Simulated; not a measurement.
# Cl6Br2Ag2, r2SCAN: a self-consistent calculation at fixed positions

Program: an electronic-structure code (development build), plane waves with its own PAW datasets. The cell is a known structure type with other elements put in, then strained and with its atoms displaced. It was generated, and needn't be a real material.

## Input

Lengths are in Å, energies in eV and positions fractional. Keys for the starting density, mixing and convergence are left out.

```yaml
crystal:
  lattice:
    - [0.108536, 6.939415, 0.066705]
    - [6.844083, 0.108536, -0.064854]
    - [3.524907, 3.47399, -5.281555]
  atoms:
    - { symbol: Cl, position: [0.230233, 0.214727, 0.007279] }
    - { symbol: Cl, position: [0.224165, 0.792821, 0.995501] }
    - { symbol: Cl, position: [0.789513, 0.75511, 0.021475] }
    - { symbol: Cl, position: [0.79378, 0.2068, 0.013711] }
    - { symbol: Br, position: [0.748537, 0.234324, 0.521292] }
    - { symbol: Br, position: [0.226189, 0.725111, 0.535464] }
    - { symbol: Ag, position: [0.484467, 0.478926, 0.008248] }
    - { symbol: Ag, position: [0.007815, 0.996305, 0.007154] }
    - { symbol: Cl, position: [0.304329, 0.297337, 0.405737] }
    - { symbol: Cl, position: [0.717411, 0.700138, 0.600613] }
kpoints:
  mp_grid: { grid: [3, 3, 4], shift: [0.0, 0.0, 0.0] }
magnetization:
  spin_polarized: false
scf:
  occupations: { method: gaussian, width: 0.0915 }
  lower_state_search: "off"
hamiltonian:
  pseudopotentials: { kind: paw }
  xc: r2scan
basis:
  ecutwfc: 500
```

## Result

- Free energy: -27291.9813 eV per cell, -2729.1981 eV per atom (its zero depends on the PAW datasets)
- Energy extrapolated to zero smearing: -27291.9387 eV per cell
- Valence electrons: 94
- k-points at the start of the run: 19
- Spin: not polarised

Electrons near each atom are the smooth valence density's integral over a sphere (radii in Å: Cl 1.28, Br 1.40, Ag 1.40). The spheres may overlap, only waves up to 11 Å⁻¹ are summed, and the values aren't ionic charges.

| Atom | Electrons |
|---|---|
| Cl 1 | 6.28 |
| Cl 2 | 6.46 |
| Cl 3 | 6.21 |
| Cl 4 | 6.42 |
| Br 5 | 5.72 |
| Br 6 | 5.72 |
| Ag 7 | 18.34 |
| Ag 8 | 19.04 |
| Cl 9 | 6.27 |
| Cl 10 | 6.21 |

Long-wave Fourier components of the smooth valence density, as its integral over the cell times exp(-iG·r), in electrons:

| h k l | d, Å | Re | Im |
|---|---|---|---|
| 1 0 0 | 5.850 | 2.33 | -2.44 |
| 0 1 1 | 5.792 | 0.78 | -1.70 |
| 1 0 1 | 5.746 | 1.56 | -2.61 |
| 0 1 0 | 5.692 | 0.87 | -1.73 |
| 0 0 1 | 5.281 | 35.2 | -0.89 |
| 1 1 1 | 4.950 | 32.9 | 0.25 |
| 1 -1 0 | 4.795 | 33.2 | -3.12 |
| 1 1 0 | 3.611 | 27.9 | 4.03 |
| 1 1 2 | 3.611 | 28.9 | -0.07 |
| 1 -1 -1 | 3.598 | 28.6 | 0.87 |
| 1 -1 1 | 3.503 | 28.5 | -5.16 |
| 2 0 1 | 3.468 | 27.5 | 1.25 |
| 0 2 1 | 3.420 | 26.8 | 2.83 |
| 1 0 -1 | 3.164 | 7.54 | -2.46 |

This state isn't known to be the ground state.
